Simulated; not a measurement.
# BiBa2Sb2Na2O2Hg, PBE: a self-consistent calculation at fixed positions

Program: an electronic-structure code (development build), plane waves with its own PAW datasets. The cell is a stack of two films. It was generated, and needn't be a real material.

## Input

Lengths are in Å, energies in eV and positions fractional. Keys for the starting density, mixing and convergence are left out.

```yaml
crystal:
  lattice:
    - [6.58626, 0.022497, -0.120646]
    - [1.59357, -4.343961, -0.051343]
    - [-0.151862, 0.042082, 8.646993]
  atoms:
    - { symbol: Bi, position: [0.282857, 0.64237, 0.383601] }
    - { symbol: Ba, position: [0.608971, 0.954427, 0.144418] }
    - { symbol: Ba, position: [0.920333, 0.330956, 0.520283] }
    - { symbol: Sb, position: [0.052005, 0.215794, 0.126491] }
    - { symbol: Sb, position: [0.52714, 0.093948, 0.515732] }
    - { symbol: Na, position: [0.868136, 0.554912, 0.889866] }
    - { symbol: Na, position: [0.119022, 0.97195, 0.870924] }
    - { symbol: O, position: [0.199007, 0.45436, 0.854546] }
    - { symbol: O, position: [0.711011, 0.165564, 0.860365] }
    - { symbol: Hg, position: [0.454511, 0.28638, 0.864044] }
kpoints:
  mp_grid: { grid: [3, 4, 2], shift: [0.5, 0.0, 0.0] }
magnetization:
  spin_polarized: false
scf:
  occupations: { method: fermi_dirac }
  lower_state_search: "off"
hamiltonian:
  pseudopotentials: { kind: paw }
  xc: pbe
basis:
  ecutwfc: 420
```

## Result

- Free energy: -55178.3977 eV per cell, -5517.8398 eV per atom (its zero depends on the PAW datasets)
- Energy extrapolated to zero smearing: -55178.3252 eV per cell
- Valence electrons: 115
- k-points at the start of the run: 14
- Spin: not polarised

Electrons near each atom are the smooth valence density's integral over a sphere (radii in Å: Bi 1.40, Ba 1.40, Sb 1.40, Na 1.40, O 0.95, Hg 1.40). The spheres may overlap, only waves up to 11 Å⁻¹ are summed, and the values aren't ionic charges.

| Atom | Electrons |
|---|---|
| Bi 1 | 12.88 |
| Ba 2 | 7.46 |
| Ba 3 | 7.41 |
| Sb 4 | 13.23 |
| Sb 5 | 13.25 |
| Na 6 | 8.62 |
| Na 7 | 8.59 |
| O 8 | 6.14 |
| O 9 | 6.12 |
| Hg 10 | 21.03 |

Long-wave Fourier components of the smooth valence density, as its integral over the cell times exp(-iG·r), in electrons:

| h k l | d, Å | Re | Im |
|---|---|---|---|
| 0 0 1 | 8.642 | 14.5 | 11.3 |
| 1 0 0 | 6.189 | -7.22 | -10.5 |
| 1 0 -1 | 5.106 | 15.1 | 8.37 |
| 1 0 1 | 4.961 | 7.03 | -6.30 |
| 0 1 0 | 4.349 | 2.34 | -30.1 |
| 0 0 2 | 4.321 | 12.8 | 30.7 |
| 1 1 0 | 4.317 | -5.70 | 14.2 |
| 1 1 -1 | 3.911 | 12.3 | -0.75 |
| 0 1 -1 | 3.901 | -14.0 | -8.18 |
| 0 1 1 | 3.869 | 11.7 | -16.8 |
| 1 1 1 | 3.815 | -18.6 | -4.87 |
| 1 0 -2 | 3.595 | -16.0 | 14.5 |
| 1 0 2 | 3.494 | 9.40 | -5.80 |
| 1 1 -2 | 3.103 | 17.7 | -13.3 |

This state isn't known to be the ground state.
